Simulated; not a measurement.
# S14C, r2SCAN: a self-consistent calculation at fixed positions

Program: an electronic-structure code (development build), plane waves with its own PAW datasets. The cell is disordered. It was generated, and needn't be a real material.

## Input

Lengths are in Å, energies in eV and positions fractional. Keys for the starting density, mixing and convergence are left out.

```yaml
crystal:
  lattice:
    - [7.553611, 0.709774, 0.630173]
    - [0.055274, 7.388396, -0.864846]
    - [-0.497588, -0.392116, 6.964165]
  atoms:
    - { symbol: S, position: [0.500901, 0.150636, 0.536925] }
    - { symbol: S, position: [0.954206, 0.682123, 0.046685] }
    - { symbol: S, position: [0.519954, 0.533729, 0.322725] }
    - { symbol: S, position: [0.913354, 0.171335, 0.454632] }
    - { symbol: S, position: [0.780513, 0.805473, 0.442824] }
    - { symbol: S, position: [0.022577, 0.541231, 0.621026] }
    - { symbol: S, position: [0.651158, 0.149173, 0.131603] }
    - { symbol: S, position: [0.926748, 0.998162, 0.816736] }
    - { symbol: S, position: [0.241671, 0.91351, 0.211013] }
    - { symbol: S, position: [0.279024, 0.824794, 0.614539] }
    - { symbol: S, position: [0.568273, 0.764693, 0.965621] }
    - { symbol: S, position: [0.200386, 0.326189, 0.254897] }
    - { symbol: C, position: [0.344026, 0.101158, 0.919865] }
    - { symbol: S, position: [0.31098, 0.475336, 0.901705] }
    - { symbol: S, position: [0.745314, 0.381252, 0.836814] }
kpoints:
  mp_grid: { grid: [3, 3, 3], shift: [0.5, 0.0, 0.5] }
magnetization:
  spin_polarized: false
scf:
  occupations: { method: gaussian, width: 0.015 }
  lower_state_search: "off"
hamiltonian:
  pseudopotentials: { kind: paw }
  xc: r2scan
basis:
  ecutwfc: 500
```

## Result

- Free energy: -12903.4453 eV per cell, -860.2297 eV per atom (its zero depends on the PAW datasets)
- Energy extrapolated to zero smearing: -12903.4439 eV per cell
- Valence electrons: 88
- k-points at the start of the run: 14
- Spin: not polarised

Electrons near each atom are the smooth valence density's integral over a sphere (radii in Å: S 1.32, C 1.06). The spheres may overlap, only waves up to 11 Å⁻¹ are summed, and the values aren't ionic charges.

| Atom | Electrons |
|---|---|
| S 1 | 4.71 |
| S 2 | 4.71 |
| S 3 | 4.72 |
| S 4 | 4.73 |
| S 5 | 4.71 |
| S 6 | 4.72 |
| S 7 | 4.71 |
| S 8 | 4.72 |
| S 9 | 4.71 |
| S 10 | 4.71 |
| S 11 | 4.72 |
| S 12 | 4.72 |
| C 13 | 2.82 |
| S 14 | 4.73 |
| S 15 | 4.72 |

Long-wave Fourier components of the smooth valence density, as its integral over the cell times exp(-iG·r), in electrons:

| h k l | d, Å | Re | Im |
|---|---|---|---|
| 1 0 0 | 7.580 | -1.10 | 0.06 |
| 0 1 0 | 7.296 | 2.07 | 0.53 |
| 0 0 1 | 6.887 | 1.88 | -0.26 |
| 1 1 0 | 5.519 | 0.62 | 4.21 |
| 0 1 -1 | 5.507 | -0.68 | 3.19 |
| 1 0 1 | 5.155 | -5.45 | 3.10 |
| 1 0 -1 | 5.041 | -1.73 | -4.75 |
| 1 -1 0 | 5.029 | -1.64 | -1.49 |
| 0 1 1 | 4.624 | -3.58 | 0.56 |
| 1 1 -1 | 4.570 | -0.53 | -0.99 |
| 1 -1 1 | 4.349 | 3.44 | -7.59 |
| 1 1 1 | 4.084 | -1.31 | 2.54 |
| 1 -1 -1 | 3.824 | 0.65 | 3.54 |
| 2 0 0 | 3.790 | -1.62 | 4.62 |

This state isn't known to be the ground state.
